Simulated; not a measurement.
# Mg2Pb2Li4, PBE: a self-consistent calculation at fixed positions

Program: an electronic-structure code (development build), plane waves with its own PAW datasets. The cell is strained, with displaced atoms. It was generated, and needn't be a real material.

## Input

Lengths are in Å, energies in eV and positions fractional. Keys for the starting density, mixing and convergence are left out.

```yaml
crystal:
  lattice:
    - [-3.344058, 6.691836, 3.401346]
    - [3.405006, 0.014211, 3.433872]
    - [3.427668, 3.391949, -0.008451]
  atoms:
    - { symbol: Mg, position: [0.014425, 0.995965, 0.04798] }
    - { symbol: Mg, position: [0.489515, 0.530766, 0.985249] }
    - { symbol: Pb, position: [0.239528, 0.721627, 0.487517] }
    - { symbol: Pb, position: [0.743943, 0.315198, 0.46691] }
    - { symbol: Li, position: [0.154547, 0.416048, 0.217975] }
    - { symbol: Li, position: [0.625365, 0.864415, 0.256409] }
    - { symbol: Li, position: [0.355971, 0.107178, 0.781231] }
    - { symbol: Li, position: [0.891683, 0.618464, 0.766125] }
kpoints:
  mp_grid: { grid: [3, 4, 5], shift: [0.0, 0.0, 0.5] }
magnetization:
  spin_polarized: false
scf:
  occupations: { method: fermi_dirac }
  lower_state_search: "off"
hamiltonian:
  pseudopotentials: { kind: paw }
  xc: pbe
basis:
  ecutwfc: 420
```

## Result

- Free energy: -28480.6530 eV per cell, -3560.0816 eV per atom (its zero depends on the PAW datasets)
- Energy extrapolated to zero smearing: -28480.6195 eV per cell
- Valence electrons: 60
- k-points at the start of the run: 31
- Spin: not polarised

Electrons near each atom are the smooth valence density's integral over a sphere (radii in Å: Mg 1.40, Pb 1.40, Li 1.40). The spheres may overlap, only waves up to 11 Å⁻¹ are summed, and the values aren't ionic charges.

| Atom | Electrons |
|---|---|
| Mg 1 | 8.86 |
| Mg 2 | 8.84 |
| Pb 3 | 12.19 |
| Pb 4 | 12.11 |
| Li 5 | 2.82 |
| Li 6 | 2.73 |
| Li 7 | 2.77 |
| Li 8 | 2.74 |

Long-wave Fourier components of the smooth valence density, as the integral over the cell of the density times exp(-iG·r), in electrons:

| h k l | d, Å | Re | Im |
|---|---|---|---|
| 1 0 0 | 7.782 | 0.38 | -2.16 |
| 0 1 0 | 4.131 | -5.89 | 3.08 |
| 0 1 1 | 4.118 | 4.37 | -1.16 |
| 1 0 1 | 4.094 | 0.77 | -4.03 |
| 0 0 1 | 3.951 | -2.50 | -4.35 |
| 1 1 1 | 3.938 | -3.05 | -4.62 |
| 1 -1 0 | 3.916 | -2.91 | -1.92 |
| 2 0 0 | 3.891 | -4.19 | -2.31 |
| 1 1 0 | 3.430 | 23.4 | -2.08 |
| 1 -1 -1 | 3.401 | 23.3 | 3.02 |
| 2 0 1 | 3.365 | 22.2 | 3.24 |
| 1 0 -1 | 3.140 | -1.27 | 0.68 |
| 2 1 1 | 3.116 | -4.80 | -5.16 |
| 2 -1 0 | 3.088 | 3.70 | -3.37 |

This state isn't known to be the ground state.
